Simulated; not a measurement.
# Ag2F10B4, PBE: a self-consistent calculation at fixed positions

Program: an electronic-structure code (development build), plane waves with its own PAW datasets. The cell is a known structure type with other elements put in, then strained and with its atoms displaced. It was generated, and needn't be a real material.

## Input

Lengths are in Å, energies in eV and positions fractional. Keys for the starting density, mixing and convergence are left out.

```yaml
crystal:
  lattice:
    - [4.428191, 0.101338, 0.031303]
    - [0.163754, 7.031868, 0.159219]
    - [-1.804991, 0.09827, 6.289877]
  atoms:
    - { symbol: Ag, position: [0.164791, 0.253292, 0.4153] }
    - { symbol: Ag, position: [0.834766, 0.750055, 0.589761] }
    - { symbol: F, position: [0.074727, 0.248334, 0.983373] }
    - { symbol: F, position: [0.931083, 0.752899, 0.006435] }
    - { symbol: F, position: [0.61054, 0.25353, 0.222289] }
    - { symbol: F, position: [0.403527, 0.746509, 0.785731] }
    - { symbol: F, position: [0.834812, 0.086885, 0.625704] }
    - { symbol: F, position: [0.162772, 0.584395, 0.363306] }
    - { symbol: F, position: [0.161466, 0.91302, 0.354593] }
    - { symbol: F, position: [0.831789, 0.421119, 0.643456] }
    - { symbol: F, position: [0.496164, 0.24793, 0.801445] }
    - { symbol: F, position: [0.511574, 0.742319, 0.182167] }
    - { symbol: B, position: [0.813506, 0.244407, 0.769208] }
    - { symbol: B, position: [0.183944, 0.744792, 0.22382] }
    - { symbol: B, position: [0.400713, 0.24825, 0.012251] }
    - { symbol: B, position: [0.601669, 0.748706, 0.998167] }
kpoints:
  mp_grid: { grid: [4, 3, 3], shift: [0.0, 0.0, 0.5] }
magnetization:
  spin_polarized: false
scf:
  occupations: { method: fermi_dirac }
  lower_state_search: "off"
hamiltonian:
  pseudopotentials: { kind: paw }
  xc: pbe
basis:
  ecutwfc: 420
```

## Result

- Free energy: -23878.7857 eV per cell, -1492.4241 eV per atom (its zero depends on the PAW datasets)
- Energy extrapolated to zero smearing: -23878.7263 eV per cell
- Valence electrons: 120
- k-points at the start of the run: 19
- Spin: not polarised

Electrons near each atom are the smooth valence density's integral over a sphere (radii in Å: Ag 1.40, F 0.96, B 1.15). The spheres may overlap, only waves up to 11 Å⁻¹ are summed, and the values aren't ionic charges.

| Atom | Electrons |
|---|---|
| Ag 1 | 17.89 |
| Ag 2 | 17.90 |
| F 3 | 6.86 |
| F 4 | 6.84 |
| F 5 | 6.76 |
| F 6 | 6.77 |
| F 7 | 6.75 |
| F 8 | 6.77 |
| F 9 | 6.74 |
| F 10 | 6.76 |
| F 11 | 6.84 |
| F 12 | 6.90 |
| B 13 | 4.41 |
| B 14 | 4.33 |
| B 15 | 4.32 |
| B 16 | 4.86 |

Long-wave Fourier components of the smooth valence density, as its integral over the cell times exp(-iG·r), in electrons:

| h k l | d, Å | Re | Im |
|---|---|---|---|
| 0 1 0 | 7.021 | -0.86 | 0.16 |
| 0 0 1 | 6.298 | -20.5 | 0.58 |
| 0 1 1 | 4.795 | -3.14 | 1.29 |
| 0 1 -1 | 4.588 | 3.61 | 1.38 |
| 1 0 0 | 4.260 | 15.3 | 0.77 |
| 1 0 -1 | 4.077 | 4.79 | -0.09 |
| 1 1 0 | 3.737 | -11.8 | 0.28 |
| 1 1 -1 | 3.565 | 11.4 | 0.07 |
| 1 -1 0 | 3.554 | 12.2 | 0.11 |
| 0 2 0 | 3.510 | -56.1 | -0.41 |
| 1 -1 -1 | 3.487 | -11.4 | -0.43 |
| 1 0 1 | 3.155 | -37.7 | -0.72 |
| 0 0 2 | 3.149 | 1.44 | -0.36 |
| 0 2 1 | 3.126 | -3.52 | -0.69 |

This state isn't known to be the ground state.
